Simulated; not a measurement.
# CoMg11Sb8, r2SCAN: a self-consistent calculation at fixed positions

Program: an electronic-structure code (development build), plane waves with its own PAW datasets. The cell is a crystal's, with a point defect. It was generated, and needn't be a real material.

## Input

Lengths are in Å, energies in eV and positions fractional. Keys for the starting density, mixing and convergence are left out.

```yaml
crystal:
  lattice:
    - [4.883474, 8.26355, -0.404347]
    - [-4.638223, 8.121954, -0.208557]
    - [-0.154753, -0.279692, 7.225254]
  atoms:
    - { symbol: Co, position: [0.016561, 0.012766, 0.994014] }
    - { symbol: Mg, position: [0.004515, 0.492285, 0.016011] }
    - { symbol: Mg, position: [0.527949, 0.965776, 0.008575] }
    - { symbol: Mg, position: [0.50744, 0.486492, 0.9828] }
    - { symbol: Sb, position: [0.166444, 0.163596, 0.220996] }
    - { symbol: Sb, position: [0.138455, 0.667125, 0.262156] }
    - { symbol: Sb, position: [0.664824, 0.181882, 0.257064] }
    - { symbol: Sb, position: [0.649087, 0.69232, 0.238214] }
    - { symbol: Sb, position: [0.337111, 0.347544, 0.775461] }
    - { symbol: Sb, position: [0.337118, 0.841032, 0.766572] }
    - { symbol: Sb, position: [0.847822, 0.333064, 0.757295] }
    - { symbol: Sb, position: [0.812734, 0.845603, 0.756771] }
    - { symbol: Mg, position: [0.179962, 0.136877, 0.649707] }
    - { symbol: Mg, position: [0.169786, 0.665034, 0.637499] }
    - { symbol: Mg, position: [0.664627, 0.173964, 0.639823] }
    - { symbol: Mg, position: [0.651646, 0.671395, 0.635717] }
    - { symbol: Mg, position: [0.325378, 0.325457, 0.369123] }
    - { symbol: Mg, position: [0.309767, 0.872038, 0.373453] }
    - { symbol: Mg, position: [0.830749, 0.342473, 0.341186] }
    - { symbol: Mg, position: [0.807687, 0.846007, 0.385921] }
kpoints:
  mp_grid: { grid: [2, 3, 3], shift: [0.0, 0.0, 0.0] }
magnetization:
  spin_polarized: false
scf:
  occupations: { method: cold, width: 0.0249 }
  lower_state_search: "off"
hamiltonian:
  pseudopotentials: { kind: paw }
  xc: r2scan
basis:
  ecutwfc: 500
```

## Result

- Free energy: -78318.4377 eV per cell, -3915.9219 eV per atom (its zero depends on the PAW datasets)
- Energy extrapolated to zero smearing: -78318.4382 eV per cell
- Valence electrons: 247
- k-points at the start of the run: 10
- Spin: not polarised

Electrons near each atom are the smooth valence density's integral over a sphere (radii in Å: Co 1.39, Mg 1.40, Sb 1.40). The spheres may overlap, only waves up to 11 Å⁻¹ are summed, and the values aren't ionic charges.

| Atom | Electrons |
|---|---|
| Co 1 | 15.84 |
| Mg 2 | 8.61 |
| Mg 3 | 8.67 |
| Mg 4 | 8.61 |
| Sb 5 | 13.26 |
| Sb 6 | 13.20 |
| Sb 7 | 13.24 |
| Sb 8 | 13.28 |
| Sb 9 | 13.23 |
| Sb 10 | 13.30 |
| Sb 11 | 13.20 |
| Sb 12 | 13.23 |
| Mg 13 | 8.88 |
| Mg 14 | 8.87 |
| Mg 15 | 8.88 |
| Mg 16 | 8.85 |
| Mg 17 | 8.83 |
| Mg 18 | 8.89 |
| Mg 19 | 8.81 |
| Mg 20 | 8.95 |

Long-wave Fourier components of the smooth valence density, as its integral over the cell times exp(-iG·r), in electrons:

| h k l | d, Å | Re | Im |
|---|---|---|---|
| 1 0 0 | 8.321 | 4.97 | 0.03 |
| 1 1 0 | 8.172 | 3.08 | -5.54 |
| 0 1 0 | 8.125 | 11.9 | -1.09 |
| 0 0 1 | 7.205 | 2.07 | 1.54 |
| 1 0 -1 | 5.657 | 5.99 | 1.59 |
| 1 1 -1 | 5.618 | 5.00 | -12.0 |
| 0 1 -1 | 5.399 | 6.14 | -4.38 |
| 0 1 1 | 5.383 | 2.53 | -4.01 |
| 1 0 1 | 5.259 | 8.81 | -5.42 |
| 1 1 1 | 5.214 | 5.34 | -1.67 |
| 2 1 0 | 4.785 | 5.14 | -4.95 |
| 1 -1 0 | 4.756 | 6.81 | 2.78 |
| 1 2 0 | 4.673 | 5.67 | -19.6 |
| 2 0 0 | 4.161 | -37.4 | -13.3 |

This state isn't known to be the ground state.
